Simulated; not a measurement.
# Ba2FeMoO6, B3LYP: a self-consistent calculation at fixed positions

Program: an electronic-structure code (development build), plane waves with its own PAW datasets. The cell matches entry 1533033 of the Crystallography Open Database, at 1.017 times its volume per atom.

## Input

Lengths are in Å, energies in eV and positions fractional. Keys for the starting density, mixing and convergence are left out.

```yaml
crystal:
  lattice:
    - [0.0, 4.057785, 4.057785]
    - [4.057785, 0.0, 4.057785]
    - [4.057785, 4.057785, 0.0]
  atoms:
    - { symbol: Ba, position: [0.25, 0.25, 0.25] }
    - { symbol: Ba, position: [0.75, 0.75, 0.75] }
    - { symbol: Fe, position: [0.5, 0.5, 0.5] }
    - { symbol: Mo, position: [0.0, 0.0, 0.0] }
    - { symbol: O, position: [0.7568, 0.2432, 0.2432] }
    - { symbol: O, position: [0.2432, 0.7568, 0.2432] }
    - { symbol: O, position: [0.2432, 0.7568, 0.7568] }
    - { symbol: O, position: [0.7568, 0.2432, 0.7568] }
    - { symbol: O, position: [0.2432, 0.2432, 0.7568] }
    - { symbol: O, position: [0.7568, 0.7568, 0.2432] }
kpoints:
  mp_grid: { grid: [2, 2, 2], shift: [0, 0, 0] }
magnetization:
  spin_polarized: false
scf:
  occupations: { method: methfessel_paxton, width: 0.0112 }
hamiltonian:
  pseudopotentials: { kind: paw }
  xc: b3lyp
basis:
  ecutwfc: 420
```

## Result

The hybrid ran on the mesh above. Its free energy and density were then corrected to a 4×4×4 mesh, by adding the change that a BLYP run showed between the two meshes.

- Free energy: -24809.0514 eV per cell, -2480.9051 eV per atom (its zero depends on the PAW datasets)
- Valence electrons: 86
- k-points at the start of the run: 3
- Spin: not polarised

Electrons near each atom are the smooth valence density's integral over a sphere (radii in Å: Ba 1.40, Fe 1.40, Mo 1.40, O 0.95). The spheres may overlap, only waves up to 11 Å⁻¹ are summed, and the values aren't ionic charges.

| Atom | Electrons |
|---|---|
| Ba 1 | 7.40 |
| Ba 2 | 7.40 |
| Fe 3 | 15.70 |
| Mo 4 | 13.23 |
| O 5 | 5.73 |
| O 6 | 5.73 |
| O 7 | 5.73 |
| O 8 | 5.73 |
| O 9 | 5.73 |
| O 10 | 5.73 |

Long-wave Fourier components of the smooth valence density, as its integral over the cell times exp(-iG·r), in electrons:

| h k l | d, Å | Re | Im |
|---|---|---|---|
| 0 0 1 | 4.686 | -1.85 | 0.00 |
| 0 1 0 | 4.686 | -1.85 | 0.00 |
| 1 0 0 | 4.686 | -1.85 | 0.00 |
| 1 1 1 | 4.686 | -1.85 | 0.00 |
| 0 1 1 | 4.058 | 22.3 | 0.00 |
| 1 0 1 | 4.058 | 22.3 | 0.00 |
| 1 1 0 | 4.058 | 22.3 | 0.00 |
| 0 1 -1 | 2.869 | 15.7 | 0.00 |
| 1 0 -1 | 2.869 | 15.7 | 0.00 |
| 1 1 2 | 2.869 | 15.7 | 0.00 |
| 1 2 1 | 2.869 | 15.7 | 0.00 |
| 1 -1 0 | 2.869 | 15.7 | 0.00 |
| 2 1 1 | 2.869 | 15.7 | 0.00 |
| 0 1 2 | 2.447 | -4.48 | 0.00 |

This state isn't known to be the ground state.
